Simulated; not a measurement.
# Sr2CuO3, HSE06: a self-consistent calculation at fixed positions

Program: an electronic-structure code (development build), plane waves with its own PAW datasets. The cell is a known structure type with other elements put in, at an estimated volume. It was generated, and needn't be a real material.

## Input

Lengths are in Å, energies in eV and positions fractional. Keys for the starting density, mixing and convergence are left out.

```yaml
crystal:
  lattice:
    - [0.0, 3.54350133, 0.0]
    - [3.96944185, 0.0, 0.0]
    - [1.98472092, 1.77175116, -6.41909684]
  atoms:
    - { symbol: Sr, position: [0.355, 0.355, 0.29] }
    - { symbol: Sr, position: [0.645, 0.645, 0.71] }
    - { symbol: Cu, position: [0.0, 0.0, 0.0], spin: 1.0 }
    - { symbol: O, position: [0.0, 0.5, 0.0] }
    - { symbol: O, position: [0.16, 0.16, 0.68] }
    - { symbol: O, position: [0.84, 0.84, 0.32] }
kpoints:
  mp_grid: { grid: [5, 5, 3], shift: [0, 0, 0] }
magnetization:
  spin_polarized: true
scf:
  occupations: { method: fermi_dirac, width: 0.1308 }
hamiltonian:
  pseudopotentials: { kind: paw }
  xc: hse06
basis:
  ecutwfc: 420
```

## Result

- Free energy: -15424.2756 eV per cell, -2570.7126 eV per atom (its zero depends on the PAW datasets)
- Energy extrapolated to zero smearing: -15424.2753 eV per cell
- Valence electrons: 57
- k-points at the start of the run: 38
- Spin: collinear
- Total spin moment of the cell: about 1.0 μB

Electrons near each atom are the smooth valence density's integral over a sphere (radii in Å: Sr 1.40, Cu 1.40, O 0.95). The spheres may overlap, only waves up to 11 Å⁻¹ are summed, and the values aren't ionic charges. The spin moments are the program's own, from other spheres that don't overlap.

| Atom | Electrons | Spin moment, μB |
|---|---|---|
| Sr 1 | 8.11 | 0.00 |
| Sr 2 | 8.11 | 0.00 |
| Cu 3 | 18.73 | 0.68 |
| O 4 | 5.72 | 0.13 |
| O 5 | 5.64 | 0.11 |
| O 6 | 5.64 | 0.11 |

Long-wave Fourier components of the smooth valence density, as its integral over the cell times exp(-iG·r), in electrons:

| h k l | d, Å | Re | Im |
|---|---|---|---|
| 0 0 1 | 6.419 | 14.4 | 0.00 |
| 0 1 0 | 3.792 | 8.83 | 0.00 |
| 0 1 1 | 3.792 | 8.83 | 0.00 |
| 1 0 1 | 3.416 | 18.9 | 0.00 |
| 1 0 0 | 3.416 | 18.9 | 0.00 |
| 0 0 2 | 3.209 | 4.51 | 0.00 |
| 0 1 2 | 2.910 | 9.03 | 0.00 |
| 0 1 -1 | 2.910 | 9.03 | 0.00 |
| 1 0 2 | 2.729 | 17.2 | 0.00 |
| 1 0 -1 | 2.729 | 17.2 | 0.00 |
| 1 1 1 | 2.643 | 25.7 | 0.00 |
| 1 -1 0 | 2.643 | 25.7 | 0.00 |
| 1 1 0 | 2.444 | 4.12 | 0.00 |
| 1 1 2 | 2.444 | 4.12 | 0.00 |

This state isn't known to be the ground state.
